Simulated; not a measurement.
# P4Mo4Br4, r2SCAN: a self-consistent calculation at fixed positions

Program: an electronic-structure code (development build), plane waves with its own PAW datasets. The cell is a known structure type with other elements put in, then strained and with its atoms displaced. It was generated, and needn't be a real material.

## Input

Lengths are in Å, energies in eV and positions fractional. Keys for the starting density, mixing and convergence are left out.

```yaml
crystal:
  lattice:
    - [6.523203, 0.183187, -0.087535]
    - [0.116957, 3.9805, 0.07287]
    - [-0.100713, 0.131316, 7.740183]
  atoms:
    - { symbol: P, position: [0.752468, 0.227907, 0.371119] }
    - { symbol: P, position: [0.729136, 0.764403, 0.8998] }
    - { symbol: P, position: [0.272183, 0.229599, 0.106673] }
    - { symbol: P, position: [0.243019, 0.756539, 0.606208] }
    - { symbol: Mo, position: [0.986865, 0.293252, 0.792796] }
    - { symbol: Mo, position: [0.46426, 0.739819, 0.359205] }
    - { symbol: Mo, position: [0.54289, 0.260687, 0.67328] }
    - { symbol: Mo, position: [0.004411, 0.72949, 0.1354] }
    - { symbol: Br, position: [0.096963, 0.311941, 0.474545] }
    - { symbol: Br, position: [0.356308, 0.74952, 0.933367] }
    - { symbol: Br, position: [0.61289, 0.247497, 0.070686] }
    - { symbol: Br, position: [0.84225, 0.81692, 0.568444] }
kpoints:
  mp_grid: { grid: [3, 5, 3], shift: [0.0, 0.5, 0.0] }
magnetization:
  spin_polarized: false
scf:
  occupations: { method: fermi_dirac, width: 0.0515 }
  lower_state_search: "off"
hamiltonian:
  pseudopotentials: { kind: paw }
  xc: r2scan
basis:
  ecutwfc: 500
```

## Result

- Free energy: -34058.8551 eV per cell, -2838.2379 eV per atom (its zero depends on the PAW datasets)
- Energy extrapolated to zero smearing: -34058.7988 eV per cell
- Valence electrons: 104
- k-points at the start of the run: 23
- Spin: not polarised

Electrons near each atom are the smooth valence density's integral over a sphere (radii in Å: P 1.39, Mo 1.40, Br 1.40). The spheres may overlap, only waves up to 11 Å⁻¹ are summed, and the values aren't ionic charges.

| Atom | Electrons |
|---|---|
| P 1 | 4.86 |
| P 2 | 4.82 |
| P 3 | 4.83 |
| P 4 | 4.88 |
| Mo 5 | 12.45 |
| Mo 6 | 12.45 |
| Mo 7 | 12.40 |
| Mo 8 | 12.41 |
| Br 9 | 6.55 |
| Br 10 | 6.47 |
| Br 11 | 6.53 |
| Br 12 | 6.56 |

Long-wave Fourier components of the smooth valence density, as its integral over the cell times exp(-iG·r), in electrons:

| h k l | d, Å | Re | Im |
|---|---|---|---|
| 0 0 1 | 7.734 | -2.16 | 4.94 |
| 1 0 0 | 6.513 | -0.23 | 1.94 |
| 1 0 -1 | 5.052 | 12.9 | -3.11 |
| 1 0 1 | 4.915 | 4.10 | 1.21 |
| 0 1 0 | 3.974 | -3.90 | 0.30 |
| 0 0 2 | 3.867 | -3.08 | -4.94 |
| 0 1 1 | 3.588 | 18.3 | 1.23 |
| 1 1 0 | 3.483 | 3.10 | 1.75 |
| 0 1 -1 | 3.483 | -19.2 | 3.24 |
| 1 0 -2 | 3.367 | -2.43 | 3.32 |
| 1 -1 0 | 3.308 | -8.35 | 1.95 |
| 1 0 2 | 3.285 | -0.39 | -7.91 |
| 2 0 0 | 3.257 | 22.5 | 0.05 |
| 1 1 1 | 3.196 | -0.11 | 3.67 |

This state isn't known to be the ground state.
